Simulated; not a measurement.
# KF3Co, revPBE0: a self-consistent calculation at fixed positions

Program: an electronic-structure code (development build), plane waves with its own PAW datasets. The cell matches entry 2310428 of the Crystallography Open Database, at 0.988 times its volume per atom.

## Input

Lengths are in Å, energies in eV and positions fractional. Keys for the starting density, mixing and convergence are left out.

```yaml
crystal:
  lattice:
    - [4.055068, 0.0, 0.0]
    - [0.0, 4.055068, 0.0]
    - [0.0, 0.0, 4.055068]
  atoms:
    - { symbol: K, position: [0.0, 0.0, 0.0] }
    - { symbol: F, position: [0.0, 0.5, 0.5] }
    - { symbol: F, position: [0.5, 0.0, 0.5] }
    - { symbol: F, position: [0.5, 0.5, 0.0] }
    - { symbol: Co, position: [0.5, 0.5, 0.5] }
kpoints:
  mp_grid: { grid: [3, 3, 3], shift: [0, 0, 0] }
magnetization:
  spin_polarized: false
scf:
  occupations: { method: fermi_dirac }
hamiltonian:
  pseudopotentials: { kind: paw }
  xc: revpbe0
basis:
  ecutwfc: 420
```

## Result

The hybrid ran on the mesh above. Its free energy and density were then corrected to a 5×5×5 mesh, by adding the change that a revPBE run showed between the two meshes.

- Free energy: -9098.2390 eV per cell, -1819.6478 eV per atom (its zero depends on the PAW datasets)
- Valence electrons: 47
- k-points at the start of the run: 4
- Spin: not polarised

Electrons near each atom are the smooth valence density's integral over a sphere (radii in Å: K 1.40, F 0.96, Co 1.39). The spheres may overlap, only waves up to 11 Å⁻¹ are summed, and the values aren't ionic charges.

| Atom | Electrons |
|---|---|
| K 1 | 7.84 |
| F 2 | 6.76 |
| F 3 | 6.76 |
| F 4 | 6.76 |
| Co 5 | 16.60 |

Long-wave Fourier components of the smooth valence density, as its integral over the cell times exp(-iG·r), in electrons:

| h k l | d, Å | Re | Im |
|---|---|---|---|
| 0 0 1 | 4.055 | -13.9 | 0.00 |
| 0 1 0 | 4.055 | -13.9 | 0.00 |
| 1 0 0 | 4.055 | -13.9 | 0.00 |
| 0 1 1 | 2.867 | 11.6 | 0.00 |
| 0 1 -1 | 2.867 | 11.6 | 0.00 |
| 1 0 1 | 2.867 | 11.6 | 0.00 |
| 1 0 -1 | 2.867 | 11.6 | 0.00 |
| 1 1 0 | 2.867 | 11.6 | 0.00 |
| 1 -1 0 | 2.867 | 11.6 | 0.00 |
| 1 1 1 | 2.341 | 6.96 | 0.00 |
| 1 1 -1 | 2.341 | 6.96 | 0.00 |
| 1 -1 1 | 2.341 | 6.96 | 0.00 |
| 1 -1 -1 | 2.341 | 6.96 | 0.00 |
| 0 0 2 | 2.027 | 24.9 | 0.00 |

This state isn't known to be the ground state.
